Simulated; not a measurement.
# TlNp3, HSE06: a self-consistent calculation at fixed positions

Program: an electronic-structure code (development build), plane waves with its own PAW datasets. The cell matches entry 1522519 of the Crystallography Open Database, at 1.003 times its volume per atom.

## Input

Lengths are in Å, energies in eV and positions fractional. Keys for the starting density, mixing and convergence are left out.

```yaml
crystal:
  lattice:
    - [4.71738079, 0.0, 0.0]
    - [0.0, 4.71738079, 0.0]
    - [0.0, 0.0, 4.71738079]
  atoms:
    - { symbol: Tl, position: [0.0, 0.0, 0.0] }
    - { symbol: Np, position: [0.0, 0.5, 0.5], spin: 3.0 }
    - { symbol: Np, position: [0.5, 0.0, 0.5], spin: 3.0 }
    - { symbol: Np, position: [0.5, 0.5, 0.0], spin: 3.0 }
kpoints:
  mp_grid: { grid: [2, 2, 2], shift: [0, 0, 0] }
magnetization:
  spin_polarized: true
scf:
  occupations: { method: fermi_dirac, width: 0.0944 }
hamiltonian:
  pseudopotentials: { kind: paw }
  xc: hse06
basis:
  ecutwfc: 420
```

## Result

The hybrid ran on the mesh above. Its free energy and density were then corrected to a 4×4×4 mesh, by adding the change that a PBE run showed between the two meshes.

- Free energy: -55137.1899 eV per cell, -13784.2975 eV per atom (its zero depends on the PAW datasets)
- Valence electrons: 58
- Spin: collinear
- Total spin moment of the cell: about 14.2 μB

Electrons near each atom are the smooth valence density's integral over a sphere (radii in Å: Tl 1.40, Np 1.40). The spheres may overlap, only waves up to 11 Å⁻¹ are summed, and the values aren't ionic charges. The spin moments are the program's own, from other spheres that don't overlap.

| Atom | Electrons | Spin moment, μB |
|---|---|---|
| Tl 1 | 11.54 | 0.07 |
| Np 2 | 12.21 | 4.08 |
| Np 3 | 12.21 | 4.08 |
| Np 4 | 12.21 | 4.08 |

Long-wave Fourier components of the smooth valence density, as the integral over the cell of the density times exp(-iG·r), in electrons:

| h k l | d, Å | Re | Im |
|---|---|---|---|
| 0 0 1 | 4.717 | -0.52 | 0.00 |
| 0 1 0 | 4.717 | -0.52 | 0.00 |
| 1 0 0 | 4.717 | -0.52 | 0.00 |
| 0 1 1 | 3.336 | 0.31 | 0.00 |
| 0 1 -1 | 3.336 | 0.28 | 0.00 |
| 1 0 1 | 3.336 | 0.31 | 0.00 |
| 1 0 -1 | 3.336 | 0.28 | 0.00 |
| 1 1 0 | 3.336 | 0.31 | 0.00 |
| 1 -1 0 | 3.336 | 0.28 | 0.00 |
| 1 1 1 | 2.724 | 23.0 | 0.00 |
| 1 1 -1 | 2.724 | 23.0 | 0.00 |
| 1 -1 1 | 2.724 | 23.0 | 0.00 |
| 1 -1 -1 | 2.724 | 23.0 | 0.00 |
| 0 0 2 | 2.359 | 18.0 | 0.00 |

This state isn't known to be the ground state. The atoms' spin moments are those before the correction to the finer mesh. An open f shell has many self-consistent states, and a run often ends in a higher one.
